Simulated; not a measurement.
# K2Se8Ce2Si2, a composed functional: a self-consistent calculation at fixed positions

Program: an electronic-structure code (development build), plane waves with its own PAW datasets. The cell is a known structure type with other elements put in, then strained and with its atoms displaced. It was generated, and needn't be a real material.

## Input

Lengths are in Å, energies in eV and positions fractional. Keys for the starting density, mixing and convergence are left out.

```yaml
crystal:
  lattice:
    - [6.775342, -0.044494, 0.007618]
    - [-0.044976, 6.804723, 0.008172]
    - [-2.706564, 0.028098, 8.679573]
  atoms:
    - { symbol: K, position: [0.732201, 0.259161, 0.923246] }
    - { symbol: K, position: [0.297158, 0.750381, 0.06606] }
    - { symbol: Se, position: [0.003621, 0.998221, 0.261801] }
    - { symbol: Se, position: [0.029946, 0.490736, 0.725931] }
    - { symbol: Se, position: [0.982796, 0.987851, 0.747461] }
    - { symbol: Se, position: [0.973843, 0.484899, 0.2652] }
    - { symbol: Ce, position: [0.767822, 0.229564, 0.452558] }
    - { symbol: Ce, position: [0.226475, 0.74706, 0.542254] }
    - { symbol: Si, position: [0.19097, 0.253821, 0.30669] }
    - { symbol: Si, position: [0.79539, 0.76725, 0.710247] }
    - { symbol: Se, position: [0.424687, 0.261992, 0.185035] }
    - { symbol: Se, position: [0.565453, 0.763631, 0.819227] }
    - { symbol: Se, position: [0.394767, 0.266302, 0.578542] }
    - { symbol: Se, position: [0.571, 0.737994, 0.434874] }
kpoints:
  mp_grid: { grid: [3, 3, 2], shift: [0.5, 0.5, 0.5] }
magnetization:
  spin_polarized: false
scf:
  occupations: { method: fermi_dirac }
  lower_state_search: standard
hamiltonian:
  pseudopotentials: { kind: paw }
  xc: { exchange: r2scan, correlation: pbesol }
basis:
  ecutwfc: 500
```

## Result

- Free energy: -61464.4167 eV per cell, -4390.3155 eV per atom (its zero depends on the PAW datasets)
- Energy extrapolated to zero smearing: -61464.1721 eV per cell
- Valence electrons: 178
- k-points at the start of the run: 9
- Spin: not polarised

Electrons near each atom are the smooth valence density's integral over a sphere (radii in Å: K 1.40, Se 1.40, Ce 1.40, Si 1.40). The spheres may overlap, only waves up to 11 Å⁻¹ are summed, and the values aren't ionic charges.

| Atom | Electrons |
|---|---|
| K 1 | 7.81 |
| K 2 | 7.82 |
| Se 3 | 15.34 |
| Se 4 | 15.12 |
| Se 5 | 15.51 |
| Se 6 | 15.32 |
| Ce 7 | 9.22 |
| Ce 8 | 9.24 |
| Si 9 | 4.13 |
| Si 10 | 4.34 |
| Se 11 | 15.29 |
| Se 12 | 15.36 |
| Se 13 | 15.10 |
| Se 14 | 15.13 |

Long-wave Fourier components of the smooth valence density, as its integral over the cell times exp(-iG·r), in electrons:

| h k l | d, Å | Re | Im |
|---|---|---|---|
| 0 0 1 | 8.683 | -27.4 | 1.20 |
| 0 1 0 | 6.804 | -1.60 | -0.88 |
| 1 0 0 | 6.470 | 7.90 | -2.21 |
| 1 0 -1 | 6.132 | 8.96 | 2.69 |
| 0 1 1 | 5.362 | -14.9 | 1.90 |
| 0 1 -1 | 5.349 | 21.4 | -1.25 |
| 1 -1 0 | 4.717 | 4.03 | 7.76 |
| 1 1 0 | 4.661 | 0.66 | -0.07 |
| 1 -1 -1 | 4.585 | 8.37 | -1.47 |
| 1 0 1 | 4.578 | -5.37 | 2.01 |
| 1 1 -1 | 4.526 | 5.43 | 1.43 |
| 0 0 2 | 4.341 | -36.2 | 0.50 |
| 1 0 -2 | 4.232 | -14.7 | -2.15 |
| 1 -1 1 | 3.811 | -20.6 | -2.07 |

This state isn't known to be the ground state.
